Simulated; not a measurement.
# LiHg2, PBE0 with spin-orbit coupling: a self-consistent calculation at fixed positions

Program: an electronic-structure code (development build), plane waves with its own PAW datasets. The cell is a known structure type with other elements put in, at an estimated volume. It was generated, and needn't be a real material.

## Input

Lengths are in Å, energies in eV and positions fractional. Keys for the starting density, mixing and convergence are left out.

```yaml
crystal:
  lattice:
    - [2.23339, 3.86834, 0.0]
    - [-2.23339, 3.86834, 0.0]
    - [0.0, 0.0, 3.221422]
  atoms:
    - { symbol: Li, position: [0.0, 0.0, 0.0] }
    - { symbol: Hg, position: [0.3333, 0.3334, 0.5] }
    - { symbol: Hg, position: [0.6666, 0.6667, 0.5] }
kpoints:
  mp_grid: { grid: [3, 3, 3], shift: [0, 0, 0] }
magnetization:
  noncollinear: true
  spin_orbit: true
scf:
  occupations: { method: cold, width: 0.0135 }
hamiltonian:
  pseudopotentials: { kind: paw_fr }
  xc: pbe0
basis:
  ecutwfc: 420
```

## Result

The hybrid ran on the mesh above. Its free energy and density were then corrected to a 5×5×6 mesh, by adding the change that a PBE run showed between the two meshes.

- Free energy: -27863.1321 eV per cell, -9287.7107 eV per atom (its zero depends on the PAW datasets)
- Valence electrons: 43
- k-points at the start of the run: 8
- Spin: spinor wavefunctions, with every site's spin moment under 0.01 μB

Electrons near each atom are the smooth valence density's integral over a sphere (radii in Å: Li 1.40, Hg 1.40). The spheres may overlap, only waves up to 11 Å⁻¹ are summed, and the values aren't ionic charges.

| Atom | Electrons |
|---|---|
| Li 1 | 2.63 |
| Hg 2 | 18.85 |
| Hg 3 | 18.85 |

Long-wave Fourier components of the smooth valence density, as its integral over the cell times exp(-iG·r), in electrons:

| h k l | d, Å | Re | Im |
|---|---|---|---|
| 1 0 0 | 3.868 | -12.8 | -0.01 |
| 0 1 0 | 3.868 | -12.8 | 0.01 |
| 1 1 0 | 3.868 | -12.7 | 0.00 |
| 0 0 1 | 3.221 | -24.6 | 0.00 |
| 1 0 1 | 2.475 | 12.0 | 0.00 |
| 1 0 -1 | 2.475 | 12.0 | 0.00 |
| 0 1 1 | 2.475 | 12.0 | 0.00 |
| 0 1 -1 | 2.475 | 12.0 | 0.00 |
| 1 1 1 | 2.475 | 12.0 | 0.00 |
| 1 1 -1 | 2.475 | 12.0 | 0.00 |
| 1 -1 0 | 2.233 | 19.7 | 0.01 |
| 2 1 0 | 2.233 | 19.7 | 0.01 |
| 1 2 0 | 2.233 | 19.7 | -0.01 |
| 2 0 0 | 1.934 | -5.84 | -0.01 |

A later search on this cell and these settings reached a state 11 meV per atom lower, so the state above isn't the ground state.
